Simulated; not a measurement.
# LaSi2Ni2, r2SCAN: a self-consistent calculation at fixed positions

Program: an electronic-structure code (development build), plane waves with its own PAW datasets. The cell is a known structure type with other elements put in, at an estimated volume. It was generated, and needn't be a real material.

## Input

Lengths are in Å, energies in eV and positions fractional. Keys for the starting density, mixing and convergence are left out.

```yaml
crystal:
  lattice:
    - [0.0, 4.001908, 0.0]
    - [4.001908, 0.0, 0.0]
    - [2.000954, 2.000954, -5.019814]
  atoms:
    - { symbol: La, position: [0.0, 0.0, 0.0] }
    - { symbol: Si, position: [0.38, 0.38, 0.24] }
    - { symbol: Si, position: [0.62, 0.62, 0.76] }
    - { symbol: Ni, position: [0.75, 0.25, 0.5] }
    - { symbol: Ni, position: [0.25, 0.75, 0.5] }
kpoints:
  mp_grid: { grid: [5, 5, 4], shift: [0.0, 0.0, 0.5] }
magnetization:
  spin_polarized: false
scf:
  occupations: { method: fermi_dirac }
  lower_state_search: "off"
hamiltonian:
  pseudopotentials: { kind: paw }
  xc: r2scan
basis:
  ecutwfc: 500
```

## Result

- Free energy: -19237.0465 eV per cell, -3847.4093 eV per atom (its zero depends on the PAW datasets)
- Energy extrapolated to zero smearing: -19236.9800 eV per cell
- Valence electrons: 55
- k-points at the start of the run: 30
- Spin: not polarised

Electrons near each atom are the smooth valence density's integral over a sphere (radii in Å: La 1.40, Si 1.40, Ni 1.38). The spheres may overlap, only waves up to 11 Å⁻¹ are summed, and the values aren't ionic charges.

| Atom | Electrons |
|---|---|
| La 1 | 8.30 |
| Si 2 | 3.69 |
| Si 3 | 3.69 |
| Ni 4 | 17.79 |
| Ni 5 | 17.79 |

Long-wave Fourier components of the smooth valence density, as its integral over the cell times exp(-iG·r), in electrons:

| h k l | d, Å | Re | Im |
|---|---|---|---|
| 0 0 1 | 5.020 | -24.6 | 0.00 |
| 0 1 0 | 3.717 | 2.91 | 0.00 |
| 0 1 1 | 3.717 | 2.91 | 0.00 |
| 1 0 0 | 3.717 | 2.91 | 0.00 |
| 1 0 1 | 3.717 | 2.91 | 0.00 |
| 1 1 1 | 2.830 | -21.2 | 0.00 |
| 1 -1 0 | 2.830 | -21.2 | 0.00 |
| 0 1 2 | 2.567 | 3.69 | 0.00 |
| 0 1 -1 | 2.567 | 3.69 | 0.00 |
| 1 0 2 | 2.567 | 3.69 | 0.00 |
| 1 0 -1 | 2.567 | 3.69 | 0.00 |
| 0 0 2 | 2.510 | 26.3 | 0.00 |
| 1 1 0 | 2.465 | 27.1 | 0.00 |
| 1 1 2 | 2.465 | 27.1 | 0.00 |

This state isn't known to be the ground state.
